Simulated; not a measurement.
# OsMg2Bi2, PBE: a self-consistent calculation at fixed positions

Program: an electronic-structure code (development build), plane waves with its own PAW datasets. The cell is a known structure type with other elements put in, then strained and with its atoms displaced. It was generated, and needn't be a real material.

## Input

Lengths are in Å, energies in eV and positions fractional. Keys for the starting density, mixing and convergence are left out.

```yaml
crystal:
  lattice:
    - [4.607662, -0.088909, 0.069425]
    - [-2.380828, 4.171437, 0.095483]
    - [0.112454, 0.243512, 7.400077]
  atoms:
    - { symbol: Os, position: [0.011262, 0.00725, 0.998779] }
    - { symbol: Mg, position: [0.321669, 0.659046, 0.630514] }
    - { symbol: Mg, position: [0.658032, 0.32257, 0.365202] }
    - { symbol: Bi, position: [0.342624, 0.671083, 0.244353] }
    - { symbol: Bi, position: [0.679676, 0.34492, 0.741281] }
kpoints:
  mp_grid: { grid: [5, 5, 3], shift: [0.5, 0.5, 0.5] }
magnetization:
  spin_polarized: false
scf:
  occupations: { method: fermi_dirac }
  lower_state_search: "off"
hamiltonian:
  pseudopotentials: { kind: paw }
  xc: pbe
basis:
  ecutwfc: 420
```

## Result

- Free energy: -40020.5552 eV per cell, -8004.1110 eV per atom (its zero depends on the PAW datasets)
- Energy extrapolated to zero smearing: -40020.4582 eV per cell
- Valence electrons: 66
- k-points at the start of the run: 38
- Spin: not polarised

Electrons near each atom are the smooth valence density's integral over a sphere (radii in Å: Os 1.40, Mg 1.40, Bi 1.40). The spheres may overlap, only waves up to 11 Å⁻¹ are summed, and the values aren't ionic charges.

| Atom | Electrons |
|---|---|
| Os 1 | 14.26 |
| Mg 2 | 8.98 |
| Mg 3 | 8.94 |
| Bi 4 | 12.91 |
| Bi 5 | 12.95 |

Long-wave Fourier components of the smooth valence density, as its integral over the cell times exp(-iG·r), in electrons:

| h k l | d, Å | Re | Im |
|---|---|---|---|
| 0 0 1 | 7.386 | 1.92 | -0.06 |
| 0 1 0 | 4.118 | -6.96 | -0.44 |
| 1 -1 0 | 4.088 | -6.76 | -0.15 |
| 1 0 0 | 3.953 | -6.22 | -0.60 |
| 0 1 1 | 3.701 | 22.6 | -0.86 |
| 0 0 2 | 3.693 | -9.65 | -1.63 |
| 1 -1 -1 | 3.582 | 9.30 | 0.61 |
| 1 0 1 | 3.574 | 9.10 | 0.88 |
| 1 -1 1 | 3.571 | 22.6 | 0.13 |
| 0 1 -1 | 3.501 | 9.52 | 1.60 |
| 1 0 -1 | 3.403 | 21.1 | -2.84 |
| 0 1 2 | 2.843 | 28.4 | 1.11 |
| 1 0 2 | 2.781 | 4.48 | -1.33 |
| 1 -1 -2 | 2.746 | 4.51 | -0.90 |

This state isn't known to be the ground state.
